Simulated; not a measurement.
# O8Cu4Sr4, PBE +U: a self-consistent calculation at fixed positions

Program: an electronic-structure code (development build), plane waves with its own PAW datasets. The cell matches entry 1525982 of the Crystallography Open Database, at 1.013 times its volume per atom.

## Input

Lengths are in Å, energies in eV and positions fractional. Keys for the starting density, mixing and convergence are left out.

```yaml
crystal:
  lattice:
    - [1.79351975, 8.19385466, -3.90035315]
    - [1.79351975, -8.19385466, 0.0]
    - [1.79351975, 8.19385466, 3.90035315]
  atoms:
    - { symbol: O, position: [0.346, 0.058, 0.596], spin: 0.0 }
    - { symbol: O, position: [0.846, 0.058, 0.096], spin: 0.0 }
    - { symbol: O, position: [0.154, 0.942, 0.904], spin: 0.0 }
    - { symbol: O, position: [0.654, 0.942, 0.404], spin: 0.0 }
    - { symbol: O, position: [0.4655, 0.819, 0.7155], spin: 0.0 }
    - { symbol: O, position: [0.9655, 0.819, 0.2155], spin: 0.0 }
    - { symbol: O, position: [0.0345, 0.181, 0.7845], spin: 0.0 }
    - { symbol: O, position: [0.5345, 0.181, 0.2845], spin: 0.0 }
    - { symbol: Cu, position: [0.406, 0.938, 0.656], spin: 1.0 }
    - { symbol: Cu, position: [0.906, 0.938, 0.156], spin: -1.0 }
    - { symbol: Cu, position: [0.094, 0.062, 0.844], spin: 1.0 }
    - { symbol: Cu, position: [0.594, 0.062, 0.344], spin: -1.0 }
    - { symbol: Sr, position: [0.035, 0.68, 0.285], spin: 0.0 }
    - { symbol: Sr, position: [0.535, 0.68, 0.785], spin: 0.0 }
    - { symbol: Sr, position: [0.465, 0.32, 0.215], spin: 0.0 }
    - { symbol: Sr, position: [0.965, 0.32, 0.715], spin: 0.0 }
kpoints:
  mp_grid: { grid: [4, 5, 4], shift: [0.0, 0.0, 0.0] }
magnetization:
  spin_polarized: true
scf:
  occupations: { method: fermi_dirac }
hamiltonian:
  pseudopotentials: { kind: paw }
  xc: pbe
  hubbard:
    projectors: all-electron-ortho-atomic
    sites:
      - { species: Cu, l: d, u_eff: 2.97 }
      - { species: O, l: p, u_eff: 4.3 }
basis:
  ecutwfc: 420
```

## Result

- Free energy: -45211.4289 eV per cell, -2825.7143 eV per atom (its zero depends on the PAW datasets)
- Energy extrapolated to zero smearing: -45211.4287 eV per cell
- Valence electrons: 164
- k-points at the start of the run: 42
- Spin: collinear
- Total spin moment of the cell: about 0.0 μB

Electrons near each atom are the smooth valence density's integral over a sphere (radii in Å: O 0.95, Cu 1.40, Sr 1.40). The spheres may overlap, only waves up to 11 Å⁻¹ are summed, and the values aren't ionic charges. The spin moments are the program's own, from other spheres that don't overlap.

| Atom | Electrons | Spin moment, μB |
|---|---|---|
| O 1 | 5.71 | 0.07 |
| O 2 | 5.71 | -0.07 |
| O 3 | 5.71 | 0.07 |
| O 4 | 5.71 | -0.07 |
| O 5 | 5.73 | 0.07 |
| O 6 | 5.73 | -0.07 |
| O 7 | 5.73 | 0.07 |
| O 8 | 5.73 | -0.07 |
| Cu 9 | 19.00 | 0.58 |
| Cu 10 | 19.00 | -0.58 |
| Cu 11 | 19.00 | 0.58 |
| Cu 12 | 19.00 | -0.58 |
| Sr 13 | 8.15 | 0.00 |
| Sr 14 | 8.15 | 0.00 |
| Sr 15 | 8.15 | 0.00 |
| Sr 16 | 8.15 | 0.00 |

Long-wave Fourier components of the smooth valence density, as its integral over the cell times exp(-iG·r), in electrons:

| h k l | d, Å | Re | Im |
|---|---|---|---|
| 1 -1 1 | 8.194 | 31.7 | 0.00 |
| 2 -2 2 | 4.097 | -5.02 | 0.00 |
| 2 -1 0 | 3.522 | 28.0 | 0.00 |
| 0 1 -2 | 3.522 | -28.0 | 0.00 |
| 0 1 0 | 3.504 | 74.3 | 0.00 |
| 1 0 1 | 3.504 | 74.3 | 0.00 |
| 2 -1 2 | 2.998 | 31.1 | 0.00 |
| 1 -2 1 | 2.998 | 31.1 | 0.00 |
| 1 -2 3 | 2.825 | -38.2 | 0.00 |
| 3 -2 1 | 2.825 | 38.2 | 0.00 |
| 3 -3 3 | 2.731 | -18.8 | 0.00 |
| 0 0 2 | 2.607 | -43.9 | 0.00 |
| 1 1 -1 | 2.607 | -43.9 | 0.00 |
| 1 -1 -1 | 2.607 | 43.9 | 0.00 |

This state isn't known to be the ground state.
